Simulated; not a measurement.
# P8Ti4, r2SCAN: a self-consistent calculation at fixed positions

Program: an electronic-structure code (development build), plane waves with its own PAW datasets. The cell is a known structure type with other elements put in, at an estimated volume. It was generated, and needn't be a real material.

## Input

Lengths are in Å, energies in eV and positions fractional. Keys for the starting density, mixing and convergence are left out.

```yaml
crystal:
  lattice:
    - [5.26971, 0.0, 0.0]
    - [-2.634855, 4.563706, 0.0]
    - [0.0, 0.0, 8.553128]
  atoms:
    - { symbol: P, position: [0.833, 0.666, 0.25] }
    - { symbol: P, position: [0.167, 0.833, 0.75] }
    - { symbol: P, position: [0.334, 0.167, 0.25] }
    - { symbol: P, position: [0.167, 0.334, 0.75] }
    - { symbol: P, position: [0.833, 0.167, 0.25] }
    - { symbol: P, position: [0.666, 0.833, 0.75] }
    - { symbol: P, position: [0.0, 0.0, 0.0] }
    - { symbol: P, position: [0.0, 0.0, 0.5] }
    - { symbol: Ti, position: [0.3333, 0.6667, 0.0625] }
    - { symbol: Ti, position: [0.6666, 0.3333, 0.5625] }
    - { symbol: Ti, position: [0.3333, 0.6667, 0.4375] }
    - { symbol: Ti, position: [0.6667, 0.3334, 0.9375] }
kpoints:
  mp_grid: { grid: [4, 4, 2], shift: [0.0, 0.0, 0.0] }
magnetization:
  spin_polarized: false
scf:
  occupations: { method: fermi_dirac }
  lower_state_search: "off"
hamiltonian:
  pseudopotentials: { kind: paw }
  xc: r2scan
basis:
  ecutwfc: 500
```

## Result

- Free energy: -16086.8937 eV per cell, -1340.5745 eV per atom (its zero depends on the PAW datasets)
- Energy extrapolated to zero smearing: -16086.7477 eV per cell
- Valence electrons: 88
- k-points at the start of the run: 14
- Spin: not polarised

Electrons near each atom are the smooth valence density's integral over a sphere (radii in Å: P 1.39, Ti 1.40). The spheres may overlap, only waves up to 11 Å⁻¹ are summed, and the values aren't ionic charges.

| Atom | Electrons |
|---|---|
| P 1 | 4.42 |
| P 2 | 4.42 |
| P 3 | 4.42 |
| P 4 | 4.42 |
| P 5 | 4.42 |
| P 6 | 4.42 |
| P 7 | 4.45 |
| P 8 | 4.45 |
| Ti 9 | 10.51 |
| Ti 10 | 10.51 |
| Ti 11 | 10.51 |
| Ti 12 | 10.51 |

Long-wave Fourier components of the smooth valence density, as the integral over the cell of the density times exp(-iG·r), in electrons:

| h k l | d, Å | Re | Im |
|---|---|---|---|
| 0 1 0 | 4.564 | -9.22 | 0.00 |
| 1 0 0 | 4.564 | -9.22 | 0.00 |
| 1 -1 0 | 4.564 | -9.22 | -0.01 |
| 0 0 2 | 4.277 | 13.8 | 0.00 |
| 0 1 1 | 4.026 | 6.76 | 0.00 |
| 0 1 -1 | 4.026 | -6.77 | 0.00 |
| 1 0 1 | 4.026 | -6.76 | 0.00 |
| 1 0 -1 | 4.026 | 6.77 | 0.00 |
| 1 -1 1 | 4.026 | 6.77 | 0.00 |
| 1 -1 -1 | 4.026 | -6.77 | 0.00 |
| 0 1 2 | 3.121 | -8.61 | 0.00 |
| 0 1 -2 | 3.121 | -8.61 | 0.00 |
| 1 0 2 | 3.121 | -8.61 | 0.00 |
| 1 0 -2 | 3.121 | -8.61 | 0.00 |

This state isn't known to be the ground state.
